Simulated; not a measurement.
# Os3Ti, r2SCAN: a self-consistent calculation at fixed positions

Program: an electronic-structure code (development build), plane waves with its own PAW datasets. The cell is a known structure type with other elements put in, at an estimated volume. It was generated, and needn't be a real material.

## Input

Lengths are in Å, energies in eV and positions fractional. Keys for the starting density, mixing and convergence are left out.

```yaml
crystal:
  lattice:
    - [3.755067, 0.0, 0.0]
    - [0.0, 3.755067, 0.0]
    - [0.0, 0.0, 3.755067]
  atoms:
    - { symbol: Os, position: [0.0, 0.5, 0.5] }
    - { symbol: Os, position: [0.5, 0.0, 0.5] }
    - { symbol: Os, position: [0.5, 0.5, 0.0] }
    - { symbol: Ti, position: [0.0, 0.0, 0.0] }
kpoints:
  mp_grid: { grid: [5, 5, 5], shift: [0.5, 0.5, 0.5] }
magnetization:
  spin_polarized: false
scf:
  occupations: { method: fermi_dirac }
  lower_state_search: "off"
hamiltonian:
  pseudopotentials: { kind: paw }
  xc: r2scan
basis:
  ecutwfc: 500
```

## Result

- Free energy: -36697.5447 eV per cell, -9174.3862 eV per atom (its zero depends on the PAW datasets)
- Energy extrapolated to zero smearing: -36697.4892 eV per cell
- Valence electrons: 60
- k-points at the start of the run: 10
- Spin: not polarised

Electrons near each atom are the smooth valence density's integral over a sphere (radii in Å: Os 1.40, Ti 1.40). The spheres may overlap, only waves up to 11 Å⁻¹ are summed, and the values aren't ionic charges.

| Atom | Electrons |
|---|---|
| Os 1 | 15.38 |
| Os 2 | 15.38 |
| Os 3 | 15.38 |
| Ti 4 | 11.69 |

Long-wave Fourier components of the smooth valence density, as its integral over the cell times exp(-iG·r), in electrons:

| h k l | d, Å | Re | Im |
|---|---|---|---|
| 0 0 1 | 3.755 | -2.41 | 0.00 |
| 0 1 0 | 3.755 | -2.41 | 0.00 |
| 1 0 0 | 3.755 | -2.41 | 0.00 |
| 0 1 1 | 2.655 | -1.37 | 0.00 |
| 0 1 -1 | 2.655 | -1.37 | 0.00 |
| 1 0 1 | 2.655 | -1.37 | 0.00 |
| 1 0 -1 | 2.655 | -1.37 | 0.00 |
| 1 1 0 | 2.655 | -1.37 | 0.00 |
| 1 -1 0 | 2.655 | -1.37 | 0.00 |
| 1 1 1 | 2.168 | 22.9 | 0.00 |
| 1 1 -1 | 2.168 | 22.9 | 0.00 |
| 1 -1 1 | 2.168 | 22.9 | 0.00 |
| 1 -1 -1 | 2.168 | 22.9 | 0.00 |
| 0 0 2 | 1.877 | 17.8 | 0.00 |

This state isn't known to be the ground state.
